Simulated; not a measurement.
# V2Cl2O2, a composed functional: a self-consistent calculation at fixed positions

Program: an electronic-structure code (development build), plane waves with its own PAW datasets. The cell is strained, with displaced atoms. It was generated, and needn't be a real material.

## Input

Lengths are in Å, energies in eV and positions fractional. Keys for the starting density, mixing and convergence are left out.

```yaml
crystal:
  lattice:
    - [3.825939, -0.021475, 0.142872]
    - [-0.018748, 3.078949, 0.035413]
    - [0.298974, 0.084884, 7.877576]
  atoms:
    - { symbol: V, position: [0.982546, 0.501598, 0.103656], spin: 2.0 }
    - { symbol: V, position: [0.509057, 0.978201, 0.877673], spin: -2.0 }
    - { symbol: Cl, position: [0.021641, 0.019406, 0.329471] }
    - { symbol: Cl, position: [0.512387, 0.490291, 0.677775] }
    - { symbol: O, position: [0.981872, 0.986787, 0.963527] }
    - { symbol: O, position: [0.516184, 0.491408, 0.038689] }
kpoints:
  mp_grid: { grid: [3, 4, 1], shift: [0, 0, 0] }
magnetization:
  spin_polarized: true
scf:
  occupations: { method: methfessel_paxton, width: 0.0414 }
hamiltonian:
  pseudopotentials: { kind: paw }
  xc:
    exchange: pbe
    correlation: pbe
    exx: { coeff: 0.212, omega: 0.334 }
total_charge: -2
basis:
  ecutwfc: 420
```

## Result

The hybrid ran on the mesh above. Its free energy and density were then corrected to a 5×6×3 mesh, by adding the change that a PBE run showed between the two meshes.

- Free energy: -9104.8819 eV per cell, -1517.4803 eV per atom (its zero depends on the PAW datasets)
- Valence electrons: 54
- k-points at the start of the run: 7
- Spin: collinear
- Total spin moment of the cell: about 0.0 μB

Electrons near each atom are the smooth valence density's integral over a sphere (radii in Å: V 1.40, Cl 1.28, O 0.95). The spheres may overlap, only waves up to 11 Å⁻¹ are summed, and the values aren't ionic charges. The spin moments are the program's own, from other spheres that don't overlap.

| Atom | Electrons | Spin moment, μB |
|---|---|---|
| V 1 | 13.56 | 1.85 |
| V 2 | 13.37 | -1.95 |
| Cl 3 | 6.51 | 0.03 |
| Cl 4 | 6.62 | -0.05 |
| O 5 | 5.98 | 0.01 |
| O 6 | 5.95 | 0.01 |

Long-wave Fourier components of the smooth valence density, as its integral over the cell times exp(-iG·r), in electrons:

| h k l | d, Å | Re | Im |
|---|---|---|---|
| 0 0 1 | 7.859 | 23.7 | 1.09 |
| 0 0 2 | 3.930 | 6.65 | 0.50 |
| 1 0 0 | 3.817 | -0.10 | 2.46 |
| 1 0 1 | 3.540 | -0.07 | -15.1 |
| 1 0 -1 | 3.336 | 1.02 | 19.0 |
| 0 1 0 | 3.078 | -0.15 | 0.71 |
| 0 1 1 | 2.889 | -1.89 | 8.12 |
| 1 0 2 | 2.848 | 3.18 | -5.43 |
| 0 1 -1 | 2.844 | 0.23 | -5.57 |
| 1 0 -2 | 2.640 | 1.22 | 7.65 |
| 0 0 3 | 2.620 | 3.92 | -1.97 |
| 0 1 2 | 2.451 | -2.48 | 22.2 |
| 1 -1 0 | 2.412 | -1.63 | -0.31 |
| 0 1 -2 | 2.397 | -0.41 | -20.8 |

This state isn't known to be the ground state.
